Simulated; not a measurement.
# AlSe, r2SCAN: a self-consistent calculation at fixed positions

Program: an electronic-structure code (development build), plane waves with its own PAW datasets. The cell is a known structure type with other elements put in, then strained and with its atoms displaced. It was generated, and needn't be a real material.

## Input

Lengths are in Å, energies in eV and positions fractional. Keys for the starting density, mixing and convergence are left out.

```yaml
crystal:
  lattice:
    - [4.026643, 2.307415, 3.368081]
    - [-4.009941, 2.252825, 3.385563]
    - [-0.038925, -4.58969, 3.396886]
  atoms:
    - { symbol: Al, position: [0.182033, 0.254794, 0.227276] }
    - { symbol: Se, position: [0.748462, 0.814843, 0.802434] }
kpoints:
  mp_grid: { grid: [3, 3, 3], shift: [0.5, 0.0, 0.0] }
magnetization:
  spin_polarized: false
scf:
  occupations: { method: fermi_dirac }
  lower_state_search: "off"
hamiltonian:
  pseudopotentials: { kind: paw }
  xc: r2scan
basis:
  ecutwfc: 500
```

## Result

- Free energy: -6013.8665 eV per cell, -3006.9333 eV per atom (its zero depends on the PAW datasets)
- Energy extrapolated to zero smearing: -6013.7542 eV per cell
- Valence electrons: 19
- k-points at the start of the run: 14
- Spin: not polarised

Electrons near each atom are the smooth valence density's integral over a sphere (radii in Å: Al 1.40, Se 1.40). The spheres may overlap, only waves up to 11 Å⁻¹ are summed, and the values aren't ionic charges.

| Atom | Electrons |
|---|---|
| Al 1 | 1.35 |
| Se 2 | 14.61 |

Long-wave Fourier components of the smooth valence density, as its integral over the cell times exp(-iG·r), in electrons:

| h k l | d, Å | Re | Im |
|---|---|---|---|
| 1 0 0 | 5.732 | 0.50 | 13.0 |
| 0 1 0 | 5.706 | 5.66 | 11.7 |
| 0 0 1 | 5.704 | 4.88 | 12.1 |
| 0 1 1 | 4.117 | -10.4 | 8.54 |
| 1 0 1 | 4.086 | -12.9 | 3.54 |
| 1 1 0 | 4.071 | -12.6 | 4.60 |
| 1 -1 0 | 4.018 | 12.4 | 5.55 |
| 1 0 -1 | 4.002 | 12.8 | 4.47 |
| 0 1 -1 | 3.956 | 13.4 | -1.13 |
| 1 1 1 | 3.383 | -8.00 | -8.07 |
| 1 -1 -1 | 3.306 | 7.56 | -7.81 |
| 1 -1 1 | 3.264 | -0.67 | 10.8 |
| 1 1 -1 | 3.248 | 0.91 | 10.7 |
| 2 0 0 | 2.866 | -10.7 | -0.47 |

This state isn't known to be the ground state.
